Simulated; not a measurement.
# Br8SnLi6, PBE: a self-consistent calculation at fixed positions

Program: an electronic-structure code (development build), plane waves with its own PAW datasets. The cell is a known structure type with other elements put in, at an estimated volume. It was generated, and needn't be a real material.

## Input

Lengths are in Å, energies in eV and positions fractional. Keys for the starting density, mixing and convergence are left out.

```yaml
crystal:
  lattice:
    - [0.0, 5.524618, 5.524618]
    - [5.524618, 0.0, 5.524618]
    - [5.524618, 5.524618, 0.0]
  atoms:
    - { symbol: Br, position: [0.25, 0.25, 0.25] }
    - { symbol: Br, position: [0.75, 0.75, 0.75] }
    - { symbol: Sn, position: [0.0, 0.0, 0.0] }
    - { symbol: Li, position: [0.5, 0.0, 0.0] }
    - { symbol: Li, position: [0.5, 0.0, 0.5] }
    - { symbol: Li, position: [0.0, 0.5, 0.5] }
    - { symbol: Li, position: [0.0, 0.5, 0.0] }
    - { symbol: Li, position: [0.5, 0.5, 0.0] }
    - { symbol: Li, position: [0.0, 0.0, 0.5] }
    - { symbol: Br, position: [0.755, 0.245, 0.245] }
    - { symbol: Br, position: [0.245, 0.755, 0.245] }
    - { symbol: Br, position: [0.245, 0.755, 0.755] }
    - { symbol: Br, position: [0.755, 0.245, 0.755] }
    - { symbol: Br, position: [0.245, 0.245, 0.755] }
    - { symbol: Br, position: [0.755, 0.755, 0.245] }
kpoints:
  mp_grid: { grid: [3, 3, 3], shift: [0.0, 0.0, 0.0] }
magnetization:
  spin_polarized: false
scf:
  occupations: { method: methfessel_paxton, width: 0.011 }
  lower_state_search: "off"
hamiltonian:
  pseudopotentials: { kind: paw }
  xc: pbe
basis:
  ecutwfc: 420
```

## Result

- Free energy: -29537.1855 eV per cell, -1969.1457 eV per atom (its zero depends on the PAW datasets)
- Energy extrapolated to zero smearing: -29537.1855 eV per cell
- Valence electrons: 88
- k-points at the start of the run: 4
- Spin: not polarised

Electrons near each atom are the smooth valence density's integral over a sphere (radii in Å: Br 1.40, Sn 1.40, Li 1.40). The spheres may overlap, only waves up to 11 Å⁻¹ are summed, and the values aren't ionic charges.

| Atom | Electrons |
|---|---|
| Br 1 | 6.13 |
| Br 2 | 6.13 |
| Sn 3 | 12.32 |
| Li 4 | 2.51 |
| Li 5 | 2.51 |
| Li 6 | 2.51 |
| Li 7 | 2.51 |
| Li 8 | 2.51 |
| Li 9 | 2.51 |
| Br 10 | 6.15 |
| Br 11 | 6.15 |
| Br 12 | 6.15 |
| Br 13 | 6.15 |
| Br 14 | 6.15 |
| Br 15 | 6.15 |

Long-wave Fourier components of the smooth valence density, as its integral over the cell times exp(-iG·r), in electrons:

| h k l | d, Å | Re | Im |
|---|---|---|---|
| 0 0 1 | 6.379 | 13.1 | 0.00 |
| 0 1 0 | 6.379 | 13.1 | 0.00 |
| 1 0 0 | 6.379 | 13.1 | 0.00 |
| 1 1 1 | 6.379 | 13.1 | 0.00 |
| 0 1 1 | 5.525 | 6.84 | 0.00 |
| 1 0 1 | 5.525 | 6.84 | 0.00 |
| 1 1 0 | 5.525 | 6.84 | 0.00 |
| 1 2 1 | 3.906 | 5.83 | 0.00 |
| 2 1 1 | 3.906 | 5.83 | 0.00 |
| 0 1 -1 | 3.906 | 5.83 | 0.00 |
| 1 0 -1 | 3.906 | 5.83 | 0.00 |
| 1 1 2 | 3.906 | 5.83 | 0.00 |
| 1 -1 0 | 3.906 | 5.83 | 0.00 |
| 0 1 2 | 3.332 | 8.60 | 0.00 |

This state isn't known to be the ground state.
